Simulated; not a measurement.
# MnNi, LDA with spin-orbit coupling: a self-consistent calculation at fixed positions

Program: an electronic-structure code (development build), plane waves with its own PAW datasets. The cell is a known structure type with other elements put in, at an estimated volume, with no exact symmetry. It was generated, and needn't be a real material.

## Input

Lengths are in Å, energies in eV and positions fractional. Keys for the starting density, mixing and convergence are left out.

```yaml
crystal:
  lattice:
    - [2.58179253, 0.07733322, 0.07216785]
    - [-1.26977961, 2.04831775, -0.1823973]
    - [-0.01795646, -0.09766861, 4.09882039]
  atoms:
    - { symbol: Mn, position: [0.365695177, 0.716377333, 0.258850649], spin: 4.5, spin_axis: [-0.09552, -0.97036, 0.22197] }
    - { symbol: Ni, position: [0.646867405, 0.360837144, 0.756763396], spin: 2.0, spin_axis: [-0.98407, 0.12565, 0.12579] }
kpoints:
  mp_grid: { grid: [8, 8, 5], shift: [0.5, 0.0, 0.0] }
magnetization:
  noncollinear: true
  spin_orbit: true
scf:
  occupations: { method: gaussian, width: 0.0416 }
hamiltonian:
  pseudopotentials: { kind: paw_fr }
  xc: lda
basis:
  ecutwfc: 420
```

## Result

The moments were held by a constraint that the input above leaves out: spin_locking {"lock_directions": true}.

- Free energy: -9614.7574 eV per cell, -4807.3787 eV per atom (its zero depends on the PAW datasets)
- Energy extrapolated to zero smearing: -9614.7556 eV per cell
- Valence electrons: 33
- k-points at the start of the run: 320
- Spin: spinor wavefunctions
- Total spin moment of the cell: about (0.0, -0.4, 0.1) μB

Electrons near each atom are the smooth valence density's integral over a sphere (radii in Å: Mn 1.40, Ni 1.38). The spheres may overlap, only waves up to 11 Å⁻¹ are summed, and the values aren't ionic charges. The spin moments are the program's own, under a smooth weight round each atom that overlaps its neighbours', so an atom can show some of a neighbour's spin and they needn't add up to the total.

| Atom | Electrons | Spin moment (x, y, z), μB |
|---|---|---|
| Mn 1 | 15.04 | -0.04, -0.36, 0.08 |
| Ni 2 | 18.09 | 0.00, -0.01, 0.00 |

Long-wave Fourier components of the smooth valence density, as the integral over the cell of the density times exp(-iG·r), in electrons:

| h k l | d, Å | Re | Im |
|---|---|---|---|
| 0 0 1 | 4.080 | -0.02 | 3.18 |
| 1 0 0 | 2.234 | -12.4 | 2.89 |
| 1 -1 0 | 2.155 | -7.20 | -4.35 |
| 0 1 0 | 2.081 | -8.51 | -0.73 |
| 0 0 2 | 2.040 | -18.1 | 1.74 |
| 1 0 -1 | 1.983 | 13.7 | 2.02 |
| 1 -1 1 | 1.964 | 16.0 | 1.24 |
| 1 0 1 | 1.937 | -13.4 | -0.72 |
| 0 1 -1 | 1.929 | -14.9 | 4.27 |
| 1 -1 -1 | 1.852 | -14.8 | -2.54 |
| 0 1 1 | 1.787 | 13.4 | -5.33 |
| 1 -1 2 | 1.537 | 5.13 | 2.98 |
| 0 1 -2 | 1.531 | 6.28 | 1.49 |
| 1 0 -2 | 1.528 | 8.38 | -1.57 |
